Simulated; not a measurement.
# ThHg3, r2SCAN0: a self-consistent calculation at fixed positions

Program: an electronic-structure code (development build), plane waves with its own PAW datasets. The cell is a known structure type with other elements put in, then strained and with its atoms displaced. It was generated, and needn't be a real material.

## Input

Lengths are in Å, energies in eV and positions fractional. Keys for the starting density, mixing and convergence are left out.

```yaml
crystal:
  lattice:
    - [4.620067, -0.005939, -0.016102]
    - [-0.005939, 4.702096, 0.022803]
    - [-0.016102, 0.022803, 4.670405]
  atoms:
    - { symbol: Th, position: [0.955261, 0.975002, 0.953694] }
    - { symbol: Hg, position: [0.957166, 0.526079, 0.419791] }
    - { symbol: Hg, position: [0.467141, 0.951723, 0.497768] }
    - { symbol: Hg, position: [0.473063, 0.528155, 0.036655] }
kpoints:
  mp_grid: { grid: [2, 2, 2], shift: [0, 0, 0] }
magnetization:
  spin_polarized: false
scf:
  occupations: { method: fermi_dirac, width: 0.1036 }
hamiltonian:
  pseudopotentials: { kind: paw }
  xc: r2scan0
basis:
  ecutwfc: 500
```

## Result

The hybrid ran on the mesh above. Its free energy and density were then corrected to a 4×4×4 mesh, by adding the change that an r2SCAN run showed between the two meshes.

- Free energy: -54717.0246 eV per cell, -13679.2561 eV per atom (its zero depends on the PAW datasets)
- Valence electrons: 72
- k-points at the start of the run: 8
- Spin: not polarised

Electrons near each atom are the smooth valence density's integral over a sphere (radii in Å: Th 1.40, Hg 1.40). The spheres may overlap, only waves up to 11 Å⁻¹ are summed, and the values aren't ionic charges.

| Atom | Electrons |
|---|---|
| Th 1 | 8.37 |
| Hg 2 | 18.71 |
| Hg 3 | 18.70 |
| Hg 4 | 18.71 |

Long-wave Fourier components of the smooth valence density, as the integral over the cell of the density times exp(-iG·r), in electrons:

| h k l | d, Å | Re | Im |
|---|---|---|---|
| 0 1 0 | 4.702 | -9.54 | 11.5 |
| 0 0 1 | 4.670 | -7.89 | -9.71 |
| 1 0 0 | 4.620 | -9.49 | 0.20 |
| 0 1 1 | 3.330 | -8.62 | 7.62 |
| 1 -1 0 | 3.300 | -8.66 | 0.70 |
| 0 1 -1 | 3.297 | -11.5 | -13.4 |
| 1 0 -1 | 3.296 | -7.97 | 0.50 |
| 1 1 0 | 3.291 | -7.79 | -6.18 |
| 1 0 1 | 3.273 | -6.29 | -3.35 |
| 1 -1 -1 | 2.710 | 35.0 | 3.67 |
| 1 1 1 | 2.693 | 32.1 | 11.3 |
| 1 1 -1 | 2.688 | 34.1 | 3.88 |
| 1 -1 1 | 2.680 | 31.6 | 10.6 |
| 0 2 0 | 2.351 | 28.3 | -0.32 |

This state isn't known to be the ground state.
